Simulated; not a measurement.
# MoSe, PBE: a self-consistent calculation at fixed positions

Program: an electronic-structure code (development build), plane waves with its own PAW datasets. The cell is a known structure type with other elements put in, then strained and with its atoms displaced. It was generated, and needn't be a real material.

## Input

Lengths are in Å, energies in eV and positions fractional. Keys for the starting density, mixing and convergence are left out.

```yaml
crystal:
  lattice:
    - [-0.022593, 2.621716, 2.521338]
    - [2.622112, -0.053591, 2.552336]
    - [2.650009, 2.68061, -0.081487]
  atoms:
    - { symbol: Mo, position: [0.00037, 0.008216, 0.991365] }
    - { symbol: Se, position: [0.246333, 0.26759, 0.241359] }
kpoints:
  mp_grid: { grid: [6, 6, 6], shift: [0.0, 0.5, 0.0] }
magnetization:
  spin_polarized: false
scf:
  occupations: { method: fermi_dirac }
  lower_state_search: "off"
hamiltonian:
  pseudopotentials: { kind: paw }
  xc: pbe
basis:
  ecutwfc: 420
```

## Result

- Free energy: -10423.3543 eV per cell, -5211.6771 eV per atom (its zero depends on the PAW datasets)
- Energy extrapolated to zero smearing: -10423.3221 eV per cell
- Valence electrons: 30
- k-points at the start of the run: 108
- Spin: not polarised

Electrons near each atom are the smooth valence density's integral over a sphere (radii in Å: Mo 1.40, Se 1.40). The spheres may overlap, only waves up to 11 Å⁻¹ are summed, and the values aren't ionic charges.

| Atom | Electrons |
|---|---|
| Mo 1 | 13.30 |
| Se 2 | 16.05 |

Long-wave Fourier components of the smooth valence density, as its integral over the cell times exp(-iG·r), in electrons:

| h k l | d, Å | Re | Im |
|---|---|---|---|
| 0 0 1 | 3.106 | 8.65 | -10.7 |
| 0 1 0 | 3.062 | 6.72 | -11.4 |
| 1 0 0 | 3.014 | 8.07 | -10.9 |
| 1 1 1 | 2.979 | 8.08 | 10.8 |
| 1 0 1 | 2.676 | -3.16 | -0.43 |
| 0 1 1 | 2.647 | -3.18 | 0.57 |
| 1 1 0 | 2.575 | -3.17 | 0.50 |
| 0 1 -1 | 1.897 | 11.2 | -1.64 |
| 1 1 2 | 1.883 | 11.2 | 0.38 |
| 1 -1 0 | 1.881 | 11.1 | 1.17 |
| 1 0 -1 | 1.864 | 11.1 | -0.45 |
| 1 2 1 | 1.828 | 10.7 | -1.20 |
| 2 1 1 | 1.817 | 10.7 | -0.08 |
| 1 0 2 | 1.630 | 1.95 | 6.40 |

This state isn't known to be the ground state.
